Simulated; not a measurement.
# Cu2Sc2O4, PBE: a self-consistent calculation at fixed positions

Program: an electronic-structure code (development build), plane waves with its own PAW datasets. The cell is a slab in vacuum. It was generated, and needn't be a real material.

## Input

Lengths are in Å, energies in eV and positions fractional. Keys for the starting density, mixing and convergence are left out.

```yaml
crystal:
  lattice:
    - [12.205702, 0.0, 0.0]
    - [-0.374373, 3.332598, 0.0]
    - [0.0, 0.0, 19.27973797]
  atoms:
    - { symbol: Cu, position: [0.236745, 0.019132, 0.51167795] }
    - { symbol: Cu, position: [0.719658, 0.668652, 0.53883901] }
    - { symbol: Sc, position: [0.979716, 0.393591, 0.51066812] }
    - { symbol: Sc, position: [0.482622, 0.082891, 0.44087736] }
    - { symbol: O, position: [0.056523, 0.835972, 0.47765394] }
    - { symbol: O, position: [0.575508, 0.617564, 0.52257587] }
    - { symbol: O, position: [0.382037, 0.00473, 0.52689429] }
    - { symbol: O, position: [0.864607, 0.776502, 0.55912264] }
kpoints:
  mp_grid: { grid: [2, 5, 1], shift: [0.5, 0.5, 0.0] }
magnetization:
  spin_polarized: false
scf:
  occupations: { method: fermi_dirac, width: 0.1228 }
  lower_state_search: "off"
hamiltonian:
  pseudopotentials: { kind: paw }
  xc: pbe
efield:
  axis: 3
  dipole_correction: true
basis:
  ecutwfc: 420
```

## Result

- Free energy: -19789.4323 eV per cell, -2473.6790 eV per atom (its zero depends on the PAW datasets)
- Energy extrapolated to zero smearing: -19789.3088 eV per cell
- Valence electrons: 84
- k-points at the start of the run: 5
- Spin: not polarised

Electrons near each atom are the smooth valence density's integral over a sphere (radii in Å: Cu 1.40, Sc 1.40, O 0.95). The spheres may overlap, only waves up to 11 Å⁻¹ are summed, and the values aren't ionic charges.

| Atom | Electrons |
|---|---|
| Cu 1 | 18.46 |
| Cu 2 | 19.04 |
| Sc 3 | 9.95 |
| Sc 4 | 9.36 |
| O 5 | 5.68 |
| O 6 | 5.48 |
| O 7 | 5.51 |
| O 8 | 5.58 |

Long-wave Fourier components of the smooth valence density, as its integral over the cell times exp(-iG·r), in electrons:

| h k l | d, Å | Re | Im |
|---|---|---|---|
| 0 0 1 | 19.280 | -81.2 | 6.07 |
| 1 0 0 | 12.129 | -2.29 | 1.03 |
| 1 0 1 | 10.267 | -3.51 | 2.31 |
| 1 0 -1 | 10.267 | 6.91 | -3.00 |
| 0 0 2 | 9.640 | 73.2 | -11.9 |
| 1 0 2 | 7.547 | 9.48 | -6.00 |
| 1 0 -2 | 7.547 | -9.77 | 2.82 |
| 0 0 3 | 6.427 | -61.8 | 17.2 |
| 2 0 0 | 6.065 | -8.52 | -2.03 |
| 2 0 1 | 5.785 | 7.97 | -5.63 |
| 2 0 -1 | 5.785 | 9.45 | 10.4 |
| 1 0 3 | 5.679 | -14.6 | 9.21 |
| 1 0 -3 | 5.679 | 10.7 | -0.32 |
| 2 0 2 | 5.133 | -7.87 | 11.6 |

This state isn't known to be the ground state.
